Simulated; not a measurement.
# TlYb3, PBE: a self-consistent calculation at fixed positions

Program: an electronic-structure code (development build), plane waves with its own PAW datasets. The cell is a known structure type with other elements put in, then strained and with its atoms displaced. It was generated, and needn't be a real material.

## Input

Lengths are in Å, energies in eV and positions fractional. Keys for the starting density, mixing and convergence are left out.

```yaml
crystal:
  lattice:
    - [4.880939, 0.007941, 0.004391]
    - [0.007941, 4.872696, 0.031046]
    - [0.004391, 0.031046, 4.955409]
  atoms:
    - { symbol: Tl, position: [0.007946, 0.997962, 0.035259] }
    - { symbol: Yb, position: [0.019014, 0.498177, 0.505799] }
    - { symbol: Yb, position: [0.504879, 0.008155, 0.514708] }
    - { symbol: Yb, position: [0.522989, 0.493099, 0.991855] }
kpoints:
  mp_grid: { grid: [4, 4, 4], shift: [0.0, 0.0, 0.5] }
magnetization:
  spin_polarized: false
scf:
  occupations: { method: fermi_dirac }
  lower_state_search: "off"
hamiltonian:
  pseudopotentials: { kind: paw }
  xc: pbe
basis:
  ecutwfc: 420
```

## Result

- Free energy: -52830.0617 eV per cell, -13207.5154 eV per atom (its zero depends on the PAW datasets)
- Energy extrapolated to zero smearing: -52829.9052 eV per cell
- Valence electrons: 85
- k-points at the start of the run: 32
- Spin: not polarised

Electrons near each atom are the smooth valence density's integral over a sphere (radii in Å: Tl 1.40, Yb 1.40). The spheres may overlap, only waves up to 11 Å⁻¹ are summed, and the values aren't ionic charges.

| Atom | Electrons |
|---|---|
| Tl 1 | 11.37 |
| Yb 2 | 22.04 |
| Yb 3 | 22.03 |
| Yb 4 | 22.03 |

Long-wave Fourier components of the smooth valence density, as its integral over the cell times exp(-iG·r), in electrons:

| h k l | d, Å | Re | Im |
|---|---|---|---|
| 0 0 1 | 4.955 | -10.4 | 1.44 |
| 1 0 0 | 4.881 | -10.1 | 0.62 |
| 0 1 0 | 4.872 | -10.2 | -2.02 |
| 0 1 1 | 3.496 | -9.59 | -1.25 |
| 1 0 1 | 3.480 | -9.81 | 0.07 |
| 1 0 -1 | 3.474 | -9.42 | 7.38 |
| 1 1 0 | 3.454 | -9.58 | 1.27 |
| 0 1 -1 | 3.452 | -9.90 | 2.12 |
| 1 -1 0 | 3.443 | -9.81 | -1.86 |
| 1 1 1 | 2.847 | 53.5 | -7.48 |
| 1 -1 -1 | 2.837 | 53.3 | -2.45 |
| 1 1 -1 | 2.820 | 53.4 | -2.19 |
| 1 -1 1 | 2.817 | 53.0 | -7.69 |
| 0 0 2 | 2.478 | 48.0 | -4.55 |

This state isn't known to be the ground state.
